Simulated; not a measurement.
# Li2S2Rb2, r2SCAN: a self-consistent calculation at fixed positions

Program: an electronic-structure code (development build), plane waves with its own PAW datasets. The cell is strained, with displaced atoms. It was generated, and needn't be a real material.

## Input

Lengths are in Å, energies in eV and positions fractional. Keys for the starting density, mixing and convergence are left out.

```yaml
crystal:
  lattice:
    - [4.207024, 0.087018, 0.015834]
    - [0.087018, 4.369808, -0.02044]
    - [0.025966, -0.03352, 7.387704]
  atoms:
    - { symbol: Li, position: [0.025431, 0.000886, 0.013489] }
    - { symbol: Li, position: [0.509902, 0.48901, 0.005324] }
    - { symbol: S, position: [0.007112, 0.500505, 0.177462] }
    - { symbol: S, position: [0.501509, 0.998225, 0.813294] }
    - { symbol: Rb, position: [0.001501, 0.490965, 0.656674] }
    - { symbol: Rb, position: [0.495073, 0.997475, 0.343534] }
kpoints:
  mp_grid: { grid: [4, 4, 3], shift: [0.5, 0.0, 0.0] }
magnetization:
  spin_polarized: false
scf:
  occupations: { method: fermi_dirac }
  lower_state_search: "off"
hamiltonian:
  pseudopotentials: { kind: paw }
  xc: r2scan
basis:
  ecutwfc: 500
```

## Result

- Free energy: -8786.0979 eV per cell, -1464.3496 eV per atom (its zero depends on the PAW datasets)
- Energy extrapolated to zero smearing: -8786.0979 eV per cell
- Valence electrons: 36
- k-points at the start of the run: 24
- Spin: not polarised

Electrons near each atom are the smooth valence density's integral over a sphere (radii in Å: Li 1.40, S 1.32, Rb 1.40). The spheres may overlap, only waves up to 11 Å⁻¹ are summed, and the values aren't ionic charges.

| Atom | Electrons |
|---|---|
| Li 1 | 2.80 |
| Li 2 | 2.81 |
| S 3 | 5.39 |
| S 4 | 5.35 |
| Rb 5 | 7.50 |
| Rb 6 | 7.50 |

Long-wave Fourier components of the smooth valence density, as the integral over the cell of the density times exp(-iG·r), in electrons:

| h k l | d, Å | Re | Im |
|---|---|---|---|
| 0 0 1 | 7.387 | 1.40 | -0.14 |
| 0 1 0 | 4.367 | 0.01 | -0.35 |
| 1 0 0 | 4.204 | -0.02 | -0.60 |
| 0 1 -1 | 3.775 | -0.49 | 2.01 |
| 0 1 1 | 3.744 | 0.08 | -2.03 |
| 0 0 2 | 3.694 | -4.91 | -0.77 |
| 1 0 1 | 3.666 | -0.13 | 1.71 |
| 1 0 -1 | 3.642 | 0.45 | -2.00 |
| 1 1 0 | 3.092 | -10.7 | -0.57 |
| 1 -1 0 | 2.969 | -9.91 | -0.15 |
| 1 1 -1 | 2.853 | 5.88 | 0.23 |
| 1 1 1 | 2.851 | 6.05 | -0.29 |
| 0 1 -2 | 2.833 | 0.06 | -10.7 |
| 0 1 2 | 2.807 | -0.49 | 10.3 |

This state isn't known to be the ground state.
